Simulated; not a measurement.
# HgAs4SnRb2, PBEsol: a self-consistent calculation at fixed positions

Program: an electronic-structure code (development build), plane waves with its own PAW datasets. The cell is a known structure type with other elements put in, then strained and with its atoms displaced. It was generated, and needn't be a real material.

## Input

Lengths are in Å, energies in eV and positions fractional. Keys for the starting density, mixing and convergence are left out.

```yaml
crystal:
  lattice:
    - [-3.994405, 3.936576, 3.387116]
    - [4.156048, -3.952778, 3.599136]
    - [3.955524, 3.913897, -3.406431]
  atoms:
    - { symbol: Hg, position: [0.01998, 0.008375, 0.001158] }
    - { symbol: As, position: [0.421202, 0.431322, 0.346556] }
    - { symbol: As, position: [0.549223, 0.891854, 0.98941] }
    - { symbol: As, position: [0.081985, 0.073141, 0.652781] }
    - { symbol: As, position: [0.899623, 0.565318, 0.006336] }
    - { symbol: Sn, position: [0.488127, 0.498949, 0.990522] }
    - { symbol: Rb, position: [0.995124, 0.494741, 0.492814] }
    - { symbol: Rb, position: [0.494714, 0.003625, 0.508889] }
kpoints:
  mp_grid: { grid: [4, 4, 3], shift: [0.0, 0.0, 0.0] }
magnetization:
  spin_polarized: false
scf:
  occupations: { method: tetrahedron }
  lower_state_search: "off"
hamiltonian:
  pseudopotentials: { kind: paw }
  xc: pbesol
basis:
  ecutwfc: 420
```

## Result

- Free energy: -45302.5898 eV per cell, -5662.8237 eV per atom (its zero depends on the PAW datasets)
- Valence electrons: 112
- k-points at the start of the run: 26
- Spin: not polarised

Electrons near each atom are the smooth valence density's integral over a sphere (radii in Å: Hg 1.40, As 1.40, Sn 1.40, Rb 1.40). The spheres may overlap, only waves up to 11 Å⁻¹ are summed, and the values aren't ionic charges.

| Atom | Electrons |
|---|---|
| Hg 1 | 18.65 |
| As 2 | 13.92 |
| As 3 | 13.90 |
| As 4 | 13.94 |
| As 5 | 13.93 |
| Sn 6 | 12.45 |
| Rb 7 | 7.50 |
| Rb 8 | 7.49 |

Long-wave Fourier components of the smooth valence density, as its integral over the cell times exp(-iG·r), in electrons:

| h k l | d, Å | Re | Im |
|---|---|---|---|
| 1 -1 0 | 5.666 | 27.4 | -1.10 |
| 0 0 1 | 5.612 | 26.2 | 0.95 |
| 0 1 0 | 5.416 | 3.55 | 0.82 |
| 0 1 -1 | 5.228 | 3.84 | -1.13 |
| 1 0 0 | 5.205 | 3.42 | -3.92 |
| 1 0 -1 | 5.171 | 3.35 | -0.09 |
| 1 -1 -1 | 4.052 | 10.4 | -0.72 |
| 1 -1 1 | 3.925 | 10.2 | -0.33 |
| 1 1 -1 | 3.490 | -10.5 | -7.30 |
| 1 -2 0 | 3.269 | 6.78 | 27.7 |
| 0 1 1 | 3.243 | 3.06 | 31.9 |
| 1 -2 1 | 3.193 | 6.34 | 30.8 |
| 1 0 1 | 3.163 | 3.19 | 25.6 |
| 2 -1 -1 | 3.154 | 7.85 | -32.3 |

This state isn't known to be the ground state.
